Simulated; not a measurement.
# SnTl2As2S6, r2SCAN: a self-consistent calculation at fixed positions

Program: an electronic-structure code (development build), plane waves with its own PAW datasets. The cell is a known structure type with other elements put in, at an estimated volume, with no exact symmetry. It was generated, and needn't be a real material.

## Input

Lengths are in Å, energies in eV and positions fractional. Keys for the starting density, mixing and convergence are left out.

```yaml
crystal:
  lattice:
    - [6.70383136, -0.05825547, -0.14812893]
    - [-3.40236624, 6.04790638, -0.07866455]
    - [-0.1588618, -0.18913432, 6.99533477]
  atoms:
    - { symbol: Sn, position: [0.988134, 0.988418, 0.026538] }
    - { symbol: Tl, position: [0.347631, 0.654946, 0.390599] }
    - { symbol: Tl, position: [0.660312, 0.331093, 0.612064] }
    - { symbol: As, position: [0.33358, 0.653892, 0.915777] }
    - { symbol: As, position: [0.681549, 0.327043, 0.066128] }
    - { symbol: S, position: [0.211694, 0.327409, 0.781382] }
    - { symbol: S, position: [0.665898, 0.883453, 0.784278] }
    - { symbol: S, position: [0.115309, 0.778757, 0.762544] }
    - { symbol: S, position: [0.796719, 0.651505, 0.227024] }
    - { symbol: S, position: [0.328872, 0.118163, 0.233773] }
    - { symbol: S, position: [0.868505, 0.210956, 0.225075] }
kpoints:
  mp_grid: { grid: [3, 3, 3], shift: [0.0, 0.0, 0.5] }
magnetization:
  spin_polarized: false
scf:
  occupations: { method: fermi_dirac }
  lower_state_search: "off"
hamiltonian:
  pseudopotentials: { kind: paw }
  xc: r2scan
basis:
  ecutwfc: 500
```

## Result

- Free energy: -44123.3626 eV per cell, -4011.2148 eV per atom (its zero depends on the PAW datasets)
- Energy extrapolated to zero smearing: -44123.3614 eV per cell
- Valence electrons: 106
- k-points at the start of the run: 14
- Spin: not polarised

Electrons near each atom are the smooth valence density's integral over a sphere (radii in Å: Sn 1.40, Tl 1.40, As 1.40, S 1.32). The spheres may overlap, only waves up to 11 Å⁻¹ are summed, and the values aren't ionic charges.

| Atom | Electrons |
|---|---|
| Sn 1 | 12.26 |
| Tl 2 | 11.13 |
| Tl 3 | 11.15 |
| As 4 | 14.27 |
| As 5 | 14.23 |
| S 6 | 5.37 |
| S 7 | 5.37 |
| S 8 | 5.28 |
| S 9 | 5.37 |
| S 10 | 5.31 |
| S 11 | 5.51 |

Long-wave Fourier components of the smooth valence density, as the integral over the cell of the density times exp(-iG·r), in electrons:

| h k l | d, Å | Re | Im |
|---|---|---|---|
| 0 0 1 | 6.983 | 23.6 | -0.54 |
| 0 1 0 | 6.012 | -9.07 | -0.73 |
| 1 -1 0 | 5.899 | -7.28 | 1.41 |
| 1 0 0 | 5.805 | -7.55 | 1.82 |
| 0 1 -1 | 4.680 | 13.1 | 1.97 |
| 1 0 -1 | 4.614 | 2.67 | 4.65 |
| 1 -1 -1 | 4.538 | 11.2 | 2.77 |
| 1 -1 1 | 4.475 | 0.48 | -0.72 |
| 0 1 1 | 4.441 | 1.77 | -2.72 |
| 1 0 1 | 4.328 | 14.7 | -0.43 |
| 0 0 2 | 3.491 | 5.46 | -1.08 |
| 1 -2 0 | 3.468 | 38.7 | -4.77 |
| 1 1 0 | 3.411 | 38.8 | 2.01 |
| 2 -1 0 | 3.349 | 38.1 | -5.34 |

This state isn't known to be the ground state.
